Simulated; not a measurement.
# Cd2H4O4, r2SCAN: a self-consistent calculation at fixed positions

Program: an electronic-structure code (development build), plane waves with its own PAW datasets. The cell is strained, with displaced atoms. It was generated, and needn't be a real material.

## Input

Lengths are in Å, energies in eV and positions fractional. Keys for the starting density, mixing and convergence are left out.

```yaml
crystal:
  lattice:
    - [-0.079376, -0.031481, 3.369641]
    - [5.555185, -0.068456, 0.015296]
    - [2.676126, 5.113882, 1.643539]
  atoms:
    - { symbol: Cd, position: [0.857583, 0.839332, 0.29322] }
    - { symbol: Cd, position: [0.137628, 0.147371, 0.687002] }
    - { symbol: H, position: [0.172669, 0.675064, 0.681688] }
    - { symbol: H, position: [0.857846, 0.349051, 0.313479] }
    - { symbol: H, position: [0.814246, 0.504482, 0.007453] }
    - { symbol: O, position: [0.479856, 0.117753, 0.009418] }
    - { symbol: O, position: [0.229226, 0.601465, 0.5677] }
    - { symbol: O, position: [0.776241, 0.16686, 0.431922] }
    - { symbol: H, position: [0.267494, 0.67041, 0.995472] }
    - { symbol: O, position: [0.937901, 0.689375, 0.006148] }
kpoints:
  mp_grid: { grid: [6, 4, 4], shift: [0.5, 0.5, 0.5] }
magnetization:
  spin_polarized: false
scf:
  occupations: { method: fermi_dirac }
  lower_state_search: "off"
hamiltonian:
  pseudopotentials: { kind: paw }
  xc: r2scan
basis:
  ecutwfc: 500
```

## Result

- Free energy: -18872.3065 eV per cell, -1887.2307 eV per atom (its zero depends on the PAW datasets)
- Energy extrapolated to zero smearing: -18872.3058 eV per cell
- Valence electrons: 68
- k-points at the start of the run: 48
- Spin: not polarised

Electrons near each atom are the smooth valence density's integral over a sphere (radii in Å: Cd 1.40, H 0.66, O 0.95). The spheres may overlap, only waves up to 11 Å⁻¹ are summed, and the values aren't ionic charges.

| Atom | Electrons |
|---|---|
| Cd 1 | 18.75 |
| Cd 2 | 18.71 |
| H 3 | 1.20 |
| H 4 | 1.18 |
| H 5 | 0.75 |
| O 6 | 5.53 |
| O 7 | 5.90 |
| O 8 | 5.91 |
| H 9 | 0.75 |
| O 10 | 5.85 |

Long-wave Fourier components of the smooth valence density, as its integral over the cell times exp(-iG·r), in electrons:

| h k l | d, Å | Re | Im |
|---|---|---|---|
| 0 0 1 | 5.162 | -9.39 | -1.27 |
| 0 1 0 | 4.941 | 17.8 | 1.13 |
| 0 1 1 | 4.841 | 18.3 | 2.08 |
| 1 0 0 | 3.221 | 19.7 | 1.31 |
| 1 0 1 | 3.185 | 17.5 | 2.24 |
| 0 1 -1 | 2.958 | -19.7 | 5.63 |
| 1 -1 0 | 2.908 | 15.3 | -2.69 |
| 0 1 2 | 2.893 | -18.9 | 0.68 |
| 1 1 1 | 2.854 | 12.0 | 3.37 |
| 0 2 1 | 2.776 | 24.4 | 4.84 |
| 0 0 2 | 2.581 | -5.34 | -3.14 |
| 1 -1 -1 | 2.537 | -2.63 | -11.8 |
| 1 -1 1 | 2.530 | -7.52 | -12.0 |
| 1 1 0 | 2.529 | -6.25 | 9.38 |

This state isn't known to be the ground state.
